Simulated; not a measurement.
# W2Fe2O8, a composed functional: a self-consistent calculation at fixed positions

Program: an electronic-structure code (development build), plane waves with its own PAW datasets. The cell is a known structure type with other elements put in, at an estimated volume. It was generated, and needn't be a real material.

## Input

Lengths are in Å, energies in eV and positions fractional. Keys for the starting density, mixing and convergence are left out.

```yaml
crystal:
  lattice:
    - [4.71851143, 0.0, 0.0]
    - [0.73256225, 5.80701692, 0.0]
    - [-0.21095026, -0.12578051, 4.88874076]
  atoms:
    - { symbol: W, position: [0.02117, 0.17347, 0.25421] }
    - { symbol: W, position: [0.97883, 0.82653, 0.74579] }
    - { symbol: Fe, position: [0.4953, 0.6601, 0.2453] }
    - { symbol: Fe, position: [0.5047, 0.3399, 0.7547] }
    - { symbol: O, position: [0.249, 0.3519, 0.4239] }
    - { symbol: O, position: [0.751, 0.6481, 0.5761] }
    - { symbol: O, position: [0.2162, 0.8811, 0.4276] }
    - { symbol: O, position: [0.7838, 0.1189, 0.5724] }
    - { symbol: O, position: [0.7362, 0.3801, 0.097] }
    - { symbol: O, position: [0.2638, 0.6199, 0.903] }
    - { symbol: O, position: [0.779, 0.9073, 0.0502] }
    - { symbol: O, position: [0.221, 0.0927, 0.9498] }
kpoints:
  mp_grid: { grid: [4, 3, 4], shift: [0.0, 0.5, 0.0] }
magnetization:
  spin_polarized: false
scf:
  occupations: { method: methfessel_paxton, width: 0.1679 }
  lower_state_search: "off"
hamiltonian:
  pseudopotentials: { kind: paw }
  xc: { exchange: { rpw86: 0.68, b88: 0.32 }, correlation: pbesol }
basis:
  ecutwfc: 420
```

## Result

- Free energy: -34515.0971 eV per cell, -2876.2581 eV per atom (its zero depends on the PAW datasets)
- Energy extrapolated to zero smearing: -34515.1011 eV per cell
- Valence electrons: 108
- k-points at the start of the run: 26
- Spin: not polarised

Electrons near each atom are the smooth valence density's integral over a sphere (radii in Å: W 1.40, Fe 1.40, O 0.95). The spheres may overlap, only waves up to 11 Å⁻¹ are summed, and the values aren't ionic charges.

| Atom | Electrons |
|---|---|
| W 1 | 13.67 |
| W 2 | 13.67 |
| Fe 3 | 15.83 |
| Fe 4 | 15.83 |
| O 5 | 5.81 |
| O 6 | 5.81 |
| O 7 | 5.80 |
| O 8 | 5.80 |
| O 9 | 5.79 |
| O 10 | 5.79 |
| O 11 | 5.78 |
| O 12 | 5.78 |

Long-wave Fourier components of the smooth valence density, as the integral over the cell of the density times exp(-iG·r), in electrons:

| h k l | d, Å | Re | Im |
|---|---|---|---|
| 0 1 0 | 5.805 | -2.15 | 0.00 |
| 0 0 1 | 4.889 | 0.12 | 0.00 |
| 1 0 0 | 4.678 | -3.73 | 0.00 |
| 1 1 0 | 3.885 | 24.1 | 0.00 |
| 0 1 -1 | 3.788 | -2.84 | 0.00 |
| 0 1 1 | 3.693 | 2.95 | 0.00 |
| 1 0 -1 | 3.449 | 1.00 | 0.00 |
| 1 -1 0 | 3.440 | 25.1 | 0.00 |
| 1 0 1 | 3.315 | -4.93 | 0.00 |
| 1 1 -1 | 3.119 | 36.1 | 0.00 |
| 1 1 1 | 2.970 | -30.4 | 0.00 |
| 0 2 0 | 2.902 | -15.3 | 0.00 |
| 1 -1 -1 | 2.832 | -27.6 | 0.00 |
| 1 -1 1 | 2.795 | 25.9 | 0.00 |

This state isn't known to be the ground state. Spin polarisation was switched off, and a magnetic state may lie much lower.
